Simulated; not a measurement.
# PtNiF6, r2SCAN +U: a self-consistent calculation at fixed positions

Program: an electronic-structure code (development build), plane waves with its own PAW datasets. The cell is a known structure type with other elements put in, then strained and with its atoms displaced. It was generated, and needn't be a real material.

## Input

Lengths are in Å, energies in eV and positions fractional. Keys for the starting density, mixing and convergence are left out.

```yaml
crystal:
  lattice:
    - [5.042336, -0.008502, -0.016693]
    - [-2.528532, 4.340104, -0.02156]
    - [-0.01046, -2.922359, 4.637136]
  atoms:
    - { symbol: Pt, position: [0.002102, 0.005129, 0.997174] }
    - { symbol: Ni, position: [0.518665, 0.012027, 0.490378] }
    - { symbol: F, position: [0.253958, 0.899486, 0.753038] }
    - { symbol: F, position: [0.889759, 0.142442, 0.772285] }
    - { symbol: F, position: [0.637046, 0.504084, 0.743135] }
    - { symbol: F, position: [0.761999, 0.13276, 0.251159] }
    - { symbol: F, position: [0.116347, 0.906087, 0.24384] }
    - { symbol: F, position: [0.359418, 0.484831, 0.233747] }
kpoints:
  mp_grid: { grid: [4, 5, 4], shift: [0.5, 0.5, 0.5] }
magnetization:
  spin_polarized: true
scf:
  occupations: { method: fermi_dirac }
hamiltonian:
  pseudopotentials: { kind: paw }
  xc: r2scan
  hubbard:
    projectors: all-electron-ortho-atomic
    sites: [{ species: Ni, l: d, u_eff: 2.36 }]
basis:
  ecutwfc: 500
```

## Result

- Free energy: -23236.9261 eV per cell, -2904.6158 eV per atom (its zero depends on the PAW datasets)
- Energy extrapolated to zero smearing: -23236.9261 eV per cell
- Valence electrons: 78
- k-points at the start of the run: 40
- Spin: collinear
- Total spin moment of the cell: about 2.0 μB

Electrons near each atom are the smooth valence density's integral over a sphere (radii in Å: Pt 1.40, Ni 1.38, F 0.96). The spheres may overlap, only waves up to 11 Å⁻¹ are summed, and the values aren't ionic charges. The spin moments are the program's own, from other spheres that don't overlap.

| Atom | Electrons | Spin moment, μB |
|---|---|---|
| Pt 1 | 18.04 | 0.03 |
| Ni 2 | 17.54 | 1.72 |
| F 3 | 6.76 | 0.02 |
| F 4 | 6.81 | 0.02 |
| F 5 | 6.79 | 0.03 |
| F 6 | 6.78 | 0.03 |
| F 7 | 6.83 | 0.02 |
| F 8 | 6.81 | 0.02 |

Eigenvalues of the Hubbard occupation matrices (spin up; spin down):

- Ni 2 3d: 0.99 0.99 1.00 1.00 1.00; 0.09 0.10 0.99 1.00 1.00

Long-wave Fourier components of the smooth valence density, as its integral over the cell times exp(-iG·r), in electrons:

| h k l | d, Å | Re | Im |
|---|---|---|---|
| 0 0 1 | 4.617 | 0.07 | -0.68 |
| 1 -1 0 | 4.162 | 0.11 | 0.44 |
| 0 1 -1 | 4.154 | -0.49 | 1.40 |
| 1 0 0 | 4.137 | 0.00 | 1.31 |
| 1 0 -1 | 3.706 | 32.1 | -2.77 |
| 1 -1 1 | 3.695 | 32.9 | 0.54 |
| 0 1 0 | 3.652 | 32.1 | -4.13 |
| 0 1 -2 | 2.724 | 16.1 | -3.28 |
| 1 -1 -1 | 2.711 | 17.3 | 0.77 |
| 1 0 1 | 2.693 | 18.4 | -1.58 |
| 2 -1 0 | 2.521 | 9.05 | -2.55 |
| 1 -2 1 | 2.511 | 7.16 | -0.13 |
| 1 1 -1 | 2.504 | 6.58 | -2.53 |
| 1 0 -2 | 2.350 | -3.08 | 1.07 |

This state isn't known to be the ground state.
